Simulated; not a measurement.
# Li8Zn4Si4, r2SCAN: a self-consistent calculation at fixed positions

Program: an electronic-structure code (development build), plane waves with its own PAW datasets. The cell is strained, with displaced atoms. It was generated, and needn't be a real material.

## Input

Lengths are in Å, energies in eV and positions fractional. Keys for the starting density, mixing and convergence are left out.

```yaml
crystal:
  lattice:
    - [4.268079, -0.03798, -0.061509]
    - [-2.166931, 3.702175, -0.0925]
    - [-0.238216, -0.551193, 16.993708]
  atoms:
    - { symbol: Li, position: [0.314969, 0.684914, 0.043233] }
    - { symbol: Li, position: [0.645285, 0.319332, 0.956073] }
    - { symbol: Zn, position: [0.973555, 0.989512, 0.388782] }
    - { symbol: Zn, position: [0.010666, 0.017078, 0.611986] }
    - { symbol: Li, position: [0.343384, 0.680749, 0.546523] }
    - { symbol: Li, position: [0.664249, 0.348976, 0.455553] }
    - { symbol: Zn, position: [0.003063, 0.003178, 0.139726] }
    - { symbol: Zn, position: [0.995747, 0.014909, 0.866844] }
    - { symbol: Si, position: [0.330541, 0.658129, 0.875339] }
    - { symbol: Si, position: [0.665525, 0.32917, 0.131765] }
    - { symbol: Li, position: [0.34492, 0.660447, 0.705581] }
    - { symbol: Li, position: [0.672554, 0.309969, 0.285615] }
    - { symbol: Li, position: [0.33148, 0.65637, 0.20505] }
    - { symbol: Li, position: [0.662321, 0.32102, 0.792984] }
    - { symbol: Si, position: [0.342294, 0.666864, 0.372636] }
    - { symbol: Si, position: [0.646036, 0.327489, 0.627127] }
kpoints:
  mp_grid: { grid: [5, 5, 1], shift: [0.5, 0.0, 0.5] }
magnetization:
  spin_polarized: false
scf:
  occupations: { method: fermi_dirac }
  lower_state_search: "off"
hamiltonian:
  pseudopotentials: { kind: paw }
  xc: r2scan
basis:
  ecutwfc: 500
```

## Result

- Free energy: -17504.5063 eV per cell, -1094.0316 eV per atom (its zero depends on the PAW datasets)
- Energy extrapolated to zero smearing: -17504.4824 eV per cell
- Valence electrons: 88
- k-points at the start of the run: 13
- Spin: not polarised

Electrons near each atom are the smooth valence density's integral over a sphere (radii in Å: Li 1.40, Zn 1.40, Si 1.40). The spheres may overlap, only waves up to 11 Å⁻¹ are summed, and the values aren't ionic charges.

| Atom | Electrons |
|---|---|
| Li 1 | 2.59 |
| Li 2 | 2.62 |
| Zn 3 | 11.39 |
| Zn 4 | 11.41 |
| Li 5 | 2.74 |
| Li 6 | 2.71 |
| Zn 7 | 11.40 |
| Zn 8 | 11.41 |
| Si 9 | 3.35 |
| Si 10 | 3.37 |
| Li 11 | 2.64 |
| Li 12 | 2.65 |
| Li 13 | 2.78 |
| Li 14 | 2.69 |
| Si 15 | 3.32 |
| Si 16 | 3.35 |

Long-wave Fourier components of the smooth valence density, as its integral over the cell times exp(-iG·r), in electrons:

| h k l | d, Å | Re | Im |
|---|---|---|---|
| 0 0 1 | 16.960 | -2.48 | -0.38 |
| 0 0 2 | 8.480 | -0.11 | -0.23 |
| 0 0 3 | 5.653 | -7.35 | 1.65 |
| 0 0 4 | 4.240 | -38.2 | 2.43 |
| 1 -1 0 | 3.721 | 25.5 | 2.43 |
| 0 1 0 | 3.677 | 26.0 | -1.66 |
| 1 0 0 | 3.660 | 24.8 | 0.77 |
| 0 1 -1 | 3.644 | -3.27 | -0.33 |
| 1 -1 1 | 3.641 | -3.09 | -0.17 |
| 1 -1 -1 | 3.629 | -2.23 | -0.71 |
| 1 0 -1 | 3.621 | -2.86 | -0.37 |
| 0 1 1 | 3.545 | -0.30 | -0.91 |
| 1 0 1 | 3.535 | -0.39 | -1.49 |
| 0 1 -2 | 3.458 | -0.08 | 0.60 |

This state isn't known to be the ground state.
